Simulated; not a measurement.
# PIn, r2SCANh: a self-consistent calculation at fixed positions

Program: an electronic-structure code (development build), plane waves with its own PAW datasets. The cell is a known structure type with other elements put in, at an estimated volume. It was generated, and needn't be a real material.

## Input

Lengths are in Å, energies in eV and positions fractional. Keys for the starting density, mixing and convergence are left out.

```yaml
crystal:
  lattice:
    - [0.0, 2.836789, 2.836789]
    - [2.836789, 0.0, 2.836789]
    - [2.836789, 2.836789, 0.0]
  atoms:
    - { symbol: P, position: [0.0, 0.0, 0.0] }
    - { symbol: In, position: [0.5, 0.5, 0.5] }
kpoints:
  mp_grid: { grid: [3, 3, 3], shift: [0, 0, 0] }
magnetization:
  spin_polarized: false
scf:
  occupations: { method: gaussian, width: 0.0316 }
hamiltonian:
  pseudopotentials: { kind: paw }
  xc: r2scanh
basis:
  ecutwfc: 500
```

## Result

The hybrid ran on the mesh above. Its free energy and density were then corrected to a 6×6×6 mesh, by adding the change that an r2SCAN run showed between the two meshes.

- Free energy: -6370.7997 eV per cell, -3185.3999 eV per atom (its zero depends on the PAW datasets)
- Valence electrons: 18
- k-points at the start of the run: 4
- Spin: not polarised

Electrons near each atom are the smooth valence density's integral over a sphere (radii in Å: P 1.39, In 1.40). The spheres may overlap, only waves up to 11 Å⁻¹ are summed, and the values aren't ionic charges.

| Atom | Electrons |
|---|---|
| P 1 | 4.33 |
| In 2 | 11.31 |

Long-wave Fourier components of the smooth valence density, as its integral over the cell times exp(-iG·r), in electrons:

| h k l | d, Å | Re | Im |
|---|---|---|---|
| 0 1 0 | 3.276 | -5.96 | 0.00 |
| 1 0 0 | 3.276 | -5.96 | 0.00 |
| 0 0 1 | 3.276 | -5.96 | 0.00 |
| 1 1 1 | 3.276 | -5.96 | 0.00 |
| 0 1 1 | 2.837 | 8.67 | 0.00 |
| 1 0 1 | 2.837 | 8.67 | 0.00 |
| 1 1 0 | 2.837 | 8.67 | 0.00 |
| 1 -1 0 | 2.006 | 5.07 | 0.00 |
| 0 1 -1 | 2.006 | 5.07 | 0.00 |
| 1 0 -1 | 2.006 | 5.07 | 0.00 |
| 1 2 1 | 2.006 | 5.07 | 0.00 |
| 2 1 1 | 2.006 | 5.07 | 0.00 |
| 1 1 2 | 2.006 | 5.07 | 0.00 |
| 0 2 1 | 1.711 | -3.81 | 0.00 |

This state isn't known to be the ground state.
